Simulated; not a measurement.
# N4P2Li2, r2SCAN: a self-consistent calculation at fixed positions

Program: an electronic-structure code (development build), plane waves with its own PAW datasets. The cell is disordered. It was generated, and needn't be a real material.

## Input

Lengths are in Å, energies in eV and positions fractional. Keys for the starting density, mixing and convergence are left out.

```yaml
crystal:
  lattice:
    - [4.113005, 0.298821, 0.197825]
    - [-1.250327, 3.968171, 0.14564]
    - [-0.319467, -0.698803, 4.56547]
  atoms:
    - { symbol: "N", position: [0.418631, 0.659592, 0.242915] }
    - { symbol: "N", position: [0.956121, 0.703333, 0.29814] }
    - { symbol: "N", position: [0.3754, 0.962802, 0.685237] }
    - { symbol: "N", position: [0.698925, 0.772125, 0.940184] }
    - { symbol: P, position: [0.842177, 0.338228, 0.965522] }
    - { symbol: P, position: [0.369339, 0.469815, 0.635079] }
    - { symbol: Li, position: [0.818812, 0.159258, 0.456259] }
    - { symbol: Li, position: [0.297397, 0.118175, 0.132894] }
kpoints:
  mp_grid: { grid: [5, 5, 4], shift: [0.0, 0.0, 0.0] }
magnetization:
  spin_polarized: false
scf:
  occupations: { method: methfessel_paxton, width: 0.0203 }
  lower_state_search: "off"
hamiltonian:
  pseudopotentials: { kind: paw }
  xc: r2scan
basis:
  ecutwfc: 500
```

## Result

- Free energy: -3456.1537 eV per cell, -432.0192 eV per atom (its zero depends on the PAW datasets)
- Energy extrapolated to zero smearing: -3456.1537 eV per cell
- Valence electrons: 36
- k-points at the start of the run: 51
- Spin: not polarised

Electrons near each atom are the smooth valence density's integral over a sphere (radii in Å: N 1.02, P 1.39, Li 1.40). The spheres may overlap, only waves up to 11 Å⁻¹ are summed, and the values aren't ionic charges.

| Atom | Electrons |
|---|---|
| N 1 | 4.58 |
| N 2 | 4.56 |
| N 3 | 4.62 |
| N 4 | 4.62 |
| P 5 | 4.67 |
| P 6 | 4.71 |
| Li 7 | 3.29 |
| Li 8 | 3.40 |

Long-wave Fourier components of the smooth valence density, as the integral over the cell of the density times exp(-iG·r), in electrons:

| h k l | d, Å | Re | Im |
|---|---|---|---|
| 0 0 1 | 4.605 | 1.44 | -2.10 |
| 0 1 0 | 4.033 | -0.02 | 5.79 |
| 1 0 0 | 4.013 | -3.70 | 0.21 |
| 1 -1 0 | 3.247 | -0.43 | 0.68 |
| 0 1 -1 | 3.194 | -3.77 | -1.96 |
| 1 0 -1 | 3.110 | -0.56 | 6.14 |
| 1 0 1 | 2.947 | -0.61 | -0.39 |
| 0 1 1 | 2.896 | 2.48 | 4.41 |
| 1 -1 1 | 2.699 | 2.77 | -1.40 |
| 1 -1 -1 | 2.610 | 3.21 | 1.28 |
| 1 1 0 | 2.562 | -2.12 | -2.52 |
| 1 1 -1 | 2.338 | -5.66 | 0.13 |
| 0 0 2 | 2.302 | -2.67 | -0.10 |
| 1 1 1 | 2.152 | -1.33 | -3.67 |

This state isn't known to be the ground state.
